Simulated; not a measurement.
# GdPd2Al3, PBE: a self-consistent calculation at fixed positions

Program: an electronic-structure code (development build), plane waves with its own PAW datasets. The cell matches entry 1523411 of the Crystallography Open Database, at 0.986 times its volume per atom.

## Input

Lengths are in Å, energies in eV and positions fractional. Keys for the starting density, mixing and convergence are left out.

```yaml
crystal:
  lattice:
    - [5.367435, 0.0, 0.0]
    - [-2.683718, 4.64834, 0.0]
    - [0.0, 0.0, 4.174683]
  atoms:
    - { symbol: Gd, position: [0.0, 0.0, 0.0] }
    - { symbol: Pd, position: [0.3333, 0.6667, 0.0] }
    - { symbol: Pd, position: [0.6666, 0.3333, 0.0] }
    - { symbol: Al, position: [0.5, 0.0, 0.5] }
    - { symbol: Al, position: [0.5, 0.5, 0.5] }
    - { symbol: Al, position: [0.0, 0.5, 0.5] }
kpoints:
  mp_grid: { grid: [4, 4, 4], shift: [0.0, 0.0, 0.0] }
magnetization:
  spin_polarized: false
scf:
  occupations: { method: fermi_dirac }
  lower_state_search: "off"
hamiltonian:
  pseudopotentials: { kind: paw }
  xc: pbe
basis:
  ecutwfc: 420
```

## Result

- Free energy: -24888.1840 eV per cell, -4148.0307 eV per atom (its zero depends on the PAW datasets)
- Energy extrapolated to zero smearing: -24887.7293 eV per cell
- Valence electrons: 63
- k-points at the start of the run: 21
- Spin: not polarised

Electrons near each atom are the smooth valence density's integral over a sphere (radii in Å: Gd 1.40, Pd 1.40, Al 1.40). The spheres may overlap, only waves up to 11 Å⁻¹ are summed, and the values aren't ionic charges.

| Atom | Electrons |
|---|---|
| Gd 1 | 15.83 |
| Pd 2 | 17.52 |
| Pd 3 | 17.52 |
| Al 4 | 2.36 |
| Al 5 | 2.36 |
| Al 6 | 2.36 |

Long-wave Fourier components of the smooth valence density, as its integral over the cell times exp(-iG·r), in electrons:

| h k l | d, Å | Re | Im |
|---|---|---|---|
| 0 1 0 | 4.648 | -2.49 | 0.00 |
| 1 0 0 | 4.648 | -2.50 | 0.00 |
| 1 -1 0 | 4.648 | -2.50 | 0.00 |
| 0 0 1 | 4.175 | 37.8 | 0.00 |
| 0 1 1 | 3.106 | -0.55 | 0.00 |
| 0 1 -1 | 3.106 | -0.55 | 0.00 |
| 1 0 1 | 3.106 | -0.56 | 0.00 |
| 1 0 -1 | 3.106 | -0.56 | 0.00 |
| 1 -1 1 | 3.106 | -0.56 | 0.00 |
| 1 -1 -1 | 3.106 | -0.56 | 0.00 |
| 1 1 0 | 2.684 | 30.3 | 0.01 |
| 1 -2 0 | 2.684 | 30.3 | 0.01 |
| 2 -1 0 | 2.684 | 30.3 | 0.01 |
| 0 2 0 | 2.324 | -0.89 | 0.00 |

This state isn't known to be the ground state.
